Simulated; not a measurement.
# TbPd3, r2SCAN: a self-consistent calculation at fixed positions

Program: an electronic-structure code (development build), plane waves with its own PAW datasets. The cell matches entry 1523779 of the Crystallography Open Database, at 1.038 times its volume per atom.

## Input

Lengths are in Å, energies in eV and positions fractional. Keys for the starting density, mixing and convergence are left out.

```yaml
crystal:
  lattice:
    - [4.12834572, 0.0, 0.0]
    - [0.0, 4.12834572, 0.0]
    - [0.0, 0.0, 4.12834572]
  atoms:
    - { symbol: Tb, position: [0.0, 0.0, 0.0] }
    - { symbol: Pd, position: [0.0, 0.5, 0.5] }
    - { symbol: Pd, position: [0.5, 0.0, 0.5] }
    - { symbol: Pd, position: [0.5, 0.5, 0.0] }
kpoints:
  mp_grid: { grid: [4, 4, 4], shift: [0.0, 0.0, 0.0] }
magnetization:
  spin_polarized: true
scf:
  occupations: { method: fermi_dirac }
hamiltonian:
  pseudopotentials: { kind: paw }
  xc: r2scan
basis:
  ecutwfc: 500
```

## Result

- Free energy: -30917.7271 eV per cell, -7729.4318 eV per atom (its zero depends on the PAW datasets)
- Energy extrapolated to zero smearing: -30917.7084 eV per cell
- Valence electrons: 73
- k-points at the start of the run: 36 (the crystal's symmetry wasn't imposed)
- Spin: collinear
- Total spin moment of the cell: about 6.1 μB

Electrons near each atom are the smooth valence density's integral over a sphere (radii in Å: Tb 1.40, Pd 1.40). The spheres may overlap, only waves up to 11 Å⁻¹ are summed, and the values aren't ionic charges. The spin moments are the program's own, from other spheres that don't overlap.

| Atom | Electrons | Spin moment, μB |
|---|---|---|
| Tb 1 | 16.82 | 6.03 |
| Pd 2 | 17.35 | -0.01 |
| Pd 3 | 17.35 | -0.01 |
| Pd 4 | 17.35 | -0.01 |

Long-wave Fourier components of the smooth valence density, as its integral over the cell times exp(-iG·r), in electrons:

| h k l | d, Å | Re | Im |
|---|---|---|---|
| 0 0 1 | 4.128 | -0.15 | 0.00 |
| 0 1 0 | 4.128 | -0.15 | 0.00 |
| 1 0 0 | 4.128 | -0.15 | 0.00 |
| 0 1 1 | 2.919 | -0.20 | 0.00 |
| 0 1 -1 | 2.919 | -0.20 | 0.00 |
| 1 0 1 | 2.919 | -0.20 | 0.00 |
| 1 0 -1 | 2.919 | -0.20 | 0.00 |
| 1 1 0 | 2.919 | -0.20 | 0.00 |
| 1 -1 0 | 2.919 | -0.20 | 0.00 |
| 1 1 1 | 2.384 | 37.4 | 0.00 |
| 1 1 -1 | 2.384 | 37.3 | 0.00 |
| 1 -1 1 | 2.384 | 37.3 | 0.00 |
| 1 -1 -1 | 2.384 | 37.3 | 0.00 |
| 0 0 2 | 2.064 | 31.2 | 0.00 |

This state isn't known to be the ground state. An open f shell has many self-consistent states, and a run often ends in a higher one.
